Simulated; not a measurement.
# W2Mg2, a composed functional: a self-consistent calculation at fixed positions

Program: an electronic-structure code (development build), plane waves with its own PAW datasets. The cell is strained, with displaced atoms. It was generated, and needn't be a real material.

## Input

Lengths are in Å, energies in eV and positions fractional. Keys for the starting density, mixing and convergence are left out.

```yaml
crystal:
  lattice:
    - [4.716302, -0.013375, -0.02289]
    - [-0.016175, 5.766814, -0.062339]
    - [0.004496, -0.054269, 5.055224]
  atoms:
    - { symbol: W, position: [0.067063, 0.133924, 0.258662] }
    - { symbol: W, position: [0.070329, 0.82454, 0.69602] }
    - { symbol: Mg, position: [0.452706, 0.638757, 0.223979] }
    - { symbol: Mg, position: [0.473512, 0.311312, 0.712616] }
kpoints:
  mp_grid: { grid: [2, 2, 2], shift: [0, 0, 0] }
magnetization:
  spin_polarized: false
scf:
  occupations: { method: gaussian, width: 0.1939 }
hamiltonian:
  pseudopotentials: { kind: paw }
  xc: { exchange: pbe, correlation: pbe, exx: { coeff: 0.104 } }
basis:
  ecutwfc: 420
```

## Result

The hybrid ran on the mesh above. Its free energy and density were then corrected to a 4×3×4 mesh, by adding the change that a PBE run showed between the two meshes.

- Free energy: -24605.7313 eV per cell, -6151.4328 eV per atom (its zero depends on the PAW datasets)
- Valence electrons: 48
- k-points at the start of the run: 8
- Spin: not polarised

Electrons near each atom are the smooth valence density's integral over a sphere (radii in Å: W 1.40, Mg 1.40). The spheres may overlap, only waves up to 11 Å⁻¹ are summed, and the values aren't ionic charges.

| Atom | Electrons |
|---|---|
| W 1 | 11.78 |
| W 2 | 11.78 |
| Mg 3 | 8.66 |
| Mg 4 | 8.65 |

Long-wave Fourier components of the smooth valence density, as its integral over the cell times exp(-iG·r), in electrons:

| h k l | d, Å | Re | Im |
|---|---|---|---|
| 0 1 0 | 5.766 | 4.05 | 0.29 |
| 0 0 1 | 5.054 | -4.91 | -0.74 |
| 1 0 0 | 4.716 | 2.85 | -12.7 |
| 0 1 -1 | 3.842 | -0.38 | 0.41 |
| 0 1 1 | 3.761 | -3.09 | 0.32 |
| 1 -1 0 | 3.661 | 15.3 | -4.71 |
| 1 1 0 | 3.640 | 17.7 | 0.31 |
| 1 0 -1 | 3.455 | -1.39 | 2.00 |
| 1 0 1 | 3.441 | -3.41 | 0.77 |
| 1 -1 1 | 2.980 | 20.7 | -0.76 |
| 1 1 -1 | 2.978 | 19.6 | -2.08 |
| 1 -1 -1 | 2.950 | -22.3 | 9.93 |
| 1 1 1 | 2.931 | -22.2 | -4.44 |
| 0 2 0 | 2.883 | -10.7 | -3.19 |

This state isn't known to be the ground state.
